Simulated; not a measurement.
# Pb2Se3SN4C4, PBE: a self-consistent calculation at fixed positions

Program: an electronic-structure code (development build), plane waves with its own PAW datasets. The cell is a crystal's, with a point defect. It was generated, and needn't be a real material.

## Input

Lengths are in Å, energies in eV and positions fractional. Keys for the starting density, mixing and convergence are left out.

```yaml
crystal:
  lattice:
    - [4.946745, 3.352779, -0.001371]
    - [4.953511, -3.362739, 0.030805]
    - [0.37735, 0.039907, -8.401956]
  atoms:
    - { symbol: Pb, position: [0.889415, 0.106035, 0.75089] }
    - { symbol: Pb, position: [0.111731, 0.897122, 0.247336] }
    - { symbol: Se, position: [0.766442, 0.649787, 0.66874] }
    - { symbol: Se, position: [0.343043, 0.22711, 0.829014] }
    - { symbol: Se, position: [0.231709, 0.34567, 0.330615] }
    - { symbol: S, position: [0.642006, 0.766558, 0.176] }
    - { symbol: "N", position: [0.276303, 0.837306, 0.562293] }
    - { symbol: "N", position: [0.176253, 0.722411, 0.952405] }
    - { symbol: "N", position: [0.716525, 0.172531, 0.448335] }
    - { symbol: "N", position: [0.824938, 0.287485, 0.058556] }
    - { symbol: C, position: [0.493109, 0.750177, 0.59498] }
    - { symbol: C, position: [0.235473, 0.52372, 0.899076] }
    - { symbol: C, position: [0.509777, 0.252757, 0.401857] }
    - { symbol: C, position: [0.74974, 0.481205, 0.106129] }
kpoints:
  mp_grid: { grid: [3, 3, 2], shift: [0.5, 0.0, 0.5] }
magnetization:
  spin_polarized: false
scf:
  occupations: { method: fermi_dirac }
hamiltonian:
  pseudopotentials: { kind: paw }
  xc: pbe
basis:
  ecutwfc: 420
```

## Result

- Free energy: -43658.0203 eV per cell, -3118.4300 eV per atom (its zero depends on the PAW datasets)
- Energy extrapolated to zero smearing: -43658.0203 eV per cell
- Valence electrons: 118
- k-points at the start of the run: 9
- Spin: not polarised

Electrons near each atom are the smooth valence density's integral over a sphere (radii in Å: Pb 1.40, Se 1.40, S 1.32, N 1.02, C 1.06). The spheres may overlap, only waves up to 11 Å⁻¹ are summed, and the values aren't ionic charges.

| Atom | Electrons |
|---|---|
| Pb 1 | 11.76 |
| Pb 2 | 11.74 |
| Se 3 | 15.52 |
| Se 4 | 15.32 |
| Se 5 | 15.48 |
| S 6 | 5.52 |
| N 7 | 5.13 |
| N 8 | 5.22 |
| N 9 | 5.17 |
| N 10 | 5.34 |
| C 11 | 4.69 |
| C 12 | 4.66 |
| C 13 | 4.72 |
| C 14 | 4.82 |

Long-wave Fourier components of the smooth valence density, as its integral over the cell times exp(-iG·r), in electrons:

| h k l | d, Å | Re | Im |
|---|---|---|---|
| 0 0 1 | 8.403 | -4.94 | 8.24 |
| 0 1 0 | 5.562 | -0.03 | -9.63 |
| 1 0 0 | 5.550 | 5.44 | -8.09 |
| 1 1 0 | 4.946 | -4.27 | 2.38 |
| 1 0 1 | 4.699 | -10.0 | -8.32 |
| 0 1 1 | 4.672 | -1.91 | -2.50 |
| 0 1 -1 | 4.605 | -1.05 | -5.25 |
| 1 0 -1 | 4.565 | 18.6 | -0.12 |
| 1 1 1 | 4.343 | 7.91 | -5.39 |
| 0 0 2 | 4.201 | -25.8 | 6.50 |
| 1 1 -1 | 4.186 | 1.12 | 9.02 |
| 1 0 2 | 3.402 | 24.1 | -0.04 |
| 0 1 2 | 3.378 | 25.5 | 6.02 |
| 1 -1 0 | 3.358 | 16.8 | -6.27 |

This state isn't known to be the ground state.
